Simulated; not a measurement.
# Gd2Sb4Ag2, PBE: a self-consistent calculation at fixed positions

Program: an electronic-structure code (development build), plane waves with its own PAW datasets. The cell is a known structure type with other elements put in, at an estimated volume. It was generated, and needn't be a real material.

## Input

Lengths are in Å, energies in eV and positions fractional. Keys for the starting density, mixing and convergence are left out.

```yaml
crystal:
  lattice:
    - [4.27253529, 0.0, 0.0]
    - [0.0, 4.27253529, 0.0]
    - [0.0, 0.0, 10.47149737]
  atoms:
    - { symbol: Gd, position: [0.25, 0.25, 0.2651], spin: 7.0 }
    - { symbol: Gd, position: [0.75, 0.75, 0.7349], spin: 7.0 }
    - { symbol: Sb, position: [0.25, 0.25, 0.8148] }
    - { symbol: Sb, position: [0.75, 0.75, 0.1852] }
    - { symbol: Ag, position: [0.75, 0.25, 0.0] }
    - { symbol: Ag, position: [0.25, 0.75, 0.0] }
    - { symbol: Sb, position: [0.75, 0.25, 0.5] }
    - { symbol: Sb, position: [0.25, 0.75, 0.5] }
kpoints:
  mp_grid: { grid: [4, 4, 2], shift: [0.0, 0.0, 0.0] }
magnetization:
  spin_polarized: true
scf:
  occupations: { method: fermi_dirac }
hamiltonian:
  pseudopotentials: { kind: paw }
  xc: pbe
basis:
  ecutwfc: 420
```

## Result

- Free energy: -59788.7729 eV per cell, -7473.5966 eV per atom (its zero depends on the PAW datasets)
- Energy extrapolated to zero smearing: -59788.7443 eV per cell
- Valence electrons: 134
- k-points at the start of the run: 12
- Spin: collinear
- Total spin moment of the cell: about 13.8 μB

Electrons near each atom are the smooth valence density's integral over a sphere (radii in Å: Gd 1.40, Sb 1.40, Ag 1.40). The spheres may overlap, only waves up to 11 Å⁻¹ are summed, and the values aren't ionic charges. The spin moments are the program's own, from other spheres that don't overlap.

| Atom | Electrons | Spin moment, μB |
|---|---|---|
| Gd 1 | 15.75 | 6.93 |
| Gd 2 | 15.75 | 6.93 |
| Sb 3 | 13.24 | -0.04 |
| Sb 4 | 13.24 | -0.04 |
| Ag 5 | 18.09 | -0.01 |
| Ag 6 | 18.09 | -0.01 |
| Sb 7 | 13.16 | -0.03 |
| Sb 8 | 13.16 | -0.03 |

Long-wave Fourier components of the smooth valence density, as the integral over the cell of the density times exp(-iG·r), in electrons:

| h k l | d, Å | Re | Im |
|---|---|---|---|
| 0 0 1 | 10.472 | 16.2 | 0.00 |
| 0 0 2 | 5.236 | 11.9 | 0.00 |
| 0 1 1 | 3.956 | -5.38 | 0.00 |
| 0 1 -1 | 3.956 | 5.38 | 0.00 |
| 1 0 1 | 3.956 | -5.38 | 0.00 |
| 1 0 -1 | 3.956 | 5.38 | 0.00 |
| 0 0 3 | 3.490 | -4.13 | 0.00 |
| 0 1 2 | 3.310 | 18.2 | 0.00 |
| 0 1 -2 | 3.310 | -18.2 | 0.00 |
| 1 0 2 | 3.310 | 18.2 | 0.00 |
| 1 0 -2 | 3.310 | -18.2 | 0.00 |
| 1 1 0 | 3.021 | 4.58 | 0.00 |
| 1 -1 0 | 3.021 | -4.58 | 0.00 |
| 1 1 1 | 2.903 | 2.44 | 0.00 |

This state isn't known to be the ground state.
